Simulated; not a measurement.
# W2Se4, PBE0: a self-consistent calculation at fixed positions

Program: an electronic-structure code (development build), plane waves with its own PAW datasets. The cell is a known structure type with other elements put in, at an estimated volume. It was generated, and needn't be a real material.

## Input

Lengths are in Å, energies in eV and positions fractional. Keys for the starting density, mixing and convergence are left out.

```yaml
crystal:
  lattice:
    - [1.66636887, 2.88623447, 0.0]
    - [-1.66636887, 2.88623447, 0.0]
    - [0.0, 0.0, 13.02465311]
  atoms:
    - { symbol: W, position: [0.33333, 0.33334, 0.25], spin: 1.0 }
    - { symbol: W, position: [0.66666, 0.66667, 0.75], spin: 1.0 }
    - { symbol: Se, position: [0.33333, 0.33334, 0.6225], spin: 0.0 }
    - { symbol: Se, position: [0.66666, 0.66667, 0.1225], spin: 0.0 }
    - { symbol: Se, position: [0.33333, 0.33334, 0.8775], spin: 0.0 }
    - { symbol: Se, position: [0.66667, 0.66667, 0.3775], spin: 0.0 }
kpoints:
  mp_grid: { grid: [4, 4, 1], shift: [0, 0, 0] }
magnetization:
  spin_polarized: true
scf:
  occupations: { method: fermi_dirac }
hamiltonian:
  pseudopotentials: { kind: paw }
  xc: pbe0
basis:
  ecutwfc: 420
```

## Result

The hybrid ran on the mesh above. Its free energy and density were then corrected to a 6×6×2 mesh, by adding the change that a PBE run showed between the two meshes.

- Free energy: -42651.9382 eV per cell, -7108.6564 eV per atom (its zero depends on the PAW datasets)
- Valence electrons: 92
- k-points at the start of the run: 4
- Spin: collinear, with every site's spin moment under 0.01 μB

Electrons near each atom are the smooth valence density's integral over a sphere (radii in Å: W 1.40, Se 1.40). The spheres may overlap, only waves up to 11 Å⁻¹ are summed, and the values aren't ionic charges.

| Atom | Electrons |
|---|---|
| W 1 | 12.52 |
| W 2 | 12.52 |
| Se 3 | 15.23 |
| Se 4 | 15.23 |
| Se 5 | 15.23 |
| Se 6 | 15.23 |

Long-wave Fourier components of the smooth valence density, as its integral over the cell times exp(-iG·r), in electrons:

| h k l | d, Å | Re | Im |
|---|---|---|---|
| 0 0 2 | 6.512 | -22.1 | 0.00 |
| 0 0 4 | 3.256 | -29.7 | 0.00 |
| 0 1 0 | 2.886 | -28.2 | 0.00 |
| 1 0 0 | 2.886 | -28.2 | 0.00 |
| 1 1 0 | 2.886 | -28.2 | 0.00 |
| 0 1 1 | 2.818 | 13.4 | 0.00 |
| 0 1 -1 | 2.818 | -13.4 | 0.00 |
| 1 0 1 | 2.818 | 13.4 | 0.00 |
| 1 0 -1 | 2.818 | -13.4 | 0.00 |
| 1 1 1 | 2.818 | -13.4 | 0.00 |
| 1 1 -1 | 2.818 | 13.4 | 0.00 |
| 0 1 2 | 2.639 | 5.47 | 0.00 |
| 0 1 -2 | 2.639 | 5.47 | 0.00 |
| 1 0 2 | 2.639 | 5.47 | 0.00 |

This state isn't known to be the ground state.
